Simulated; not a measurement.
# SrF6Cr, PBE: a self-consistent calculation at fixed positions

Program: an electronic-structure code (development build), plane waves with its own PAW datasets. The cell is a known structure type with other elements put in, then strained and with its atoms displaced. It was generated, and needn't be a real material.

## Input

Lengths are in Å, energies in eV and positions fractional. Keys for the starting density, mixing and convergence are left out.

```yaml
crystal:
  lattice:
    - [3.581436, 2.144729, 2.391937]
    - [-3.579477, 2.133192, 2.399178]
    - [-0.009012, -4.248537, 2.36943]
  atoms:
    - { symbol: Sr, position: [0.495069, 0.526806, 0.502619] }
    - { symbol: F, position: [0.243576, 0.918587, 0.26967] }
    - { symbol: F, position: [0.277268, 0.292261, 0.911398] }
    - { symbol: F, position: [0.912446, 0.258684, 0.250745] }
    - { symbol: F, position: [0.744051, 0.111081, 0.75157] }
    - { symbol: F, position: [0.113652, 0.704704, 0.733664] }
    - { symbol: F, position: [0.785856, 0.752254, 0.100982] }
    - { symbol: Cr, position: [0.983918, 0.007236, 0.009098] }
kpoints:
  mp_grid: { grid: [4, 4, 4], shift: [0.0, 0.5, 0.5] }
magnetization:
  spin_polarized: false
scf:
  occupations: { method: gaussian, width: 0.0169 }
  lower_state_search: "off"
hamiltonian:
  pseudopotentials: { kind: paw }
  xc: pbe
basis:
  ecutwfc: 420
```

## Result

- Free energy: -11777.1761 eV per cell, -1472.1470 eV per atom (its zero depends on the PAW datasets)
- Energy extrapolated to zero smearing: -11777.1734 eV per cell
- Valence electrons: 66
- k-points at the start of the run: 32
- Spin: not polarised

Electrons near each atom are the smooth valence density's integral over a sphere (radii in Å: Sr 1.40, F 0.96, Cr 1.40). The spheres may overlap, only waves up to 11 Å⁻¹ are summed, and the values aren't ionic charges.

| Atom | Electrons |
|---|---|
| Sr 1 | 7.89 |
| F 2 | 6.75 |
| F 3 | 6.68 |
| F 4 | 6.79 |
| F 5 | 6.75 |
| F 6 | 6.69 |
| F 7 | 6.82 |
| Cr 8 | 16.41 |

Long-wave Fourier components of the smooth valence density, as its integral over the cell times exp(-iG·r), in electrons:

| h k l | d, Å | Re | Im |
|---|---|---|---|
| 0 0 1 | 4.747 | 13.7 | -0.80 |
| 0 1 0 | 4.717 | 11.4 | -0.40 |
| 1 0 0 | 4.716 | 15.2 | -0.20 |
| 1 0 -1 | 3.665 | 13.6 | 5.03 |
| 0 1 -1 | 3.655 | 12.4 | 0.99 |
| 1 -1 0 | 3.580 | 12.0 | 2.61 |
| 1 1 0 | 3.134 | 15.0 | 3.44 |
| 0 1 1 | 3.104 | 13.9 | -5.56 |
| 1 0 1 | 3.097 | 15.4 | -0.92 |
| 1 1 -1 | 2.926 | 14.5 | 4.04 |
| 1 -1 -1 | 2.864 | 16.2 | 4.23 |
| 1 -1 1 | 2.853 | 11.6 | -2.44 |
| 1 1 1 | 2.387 | -19.9 | 3.82 |
| 0 0 2 | 2.374 | -4.01 | -0.98 |

This state isn't known to be the ground state.
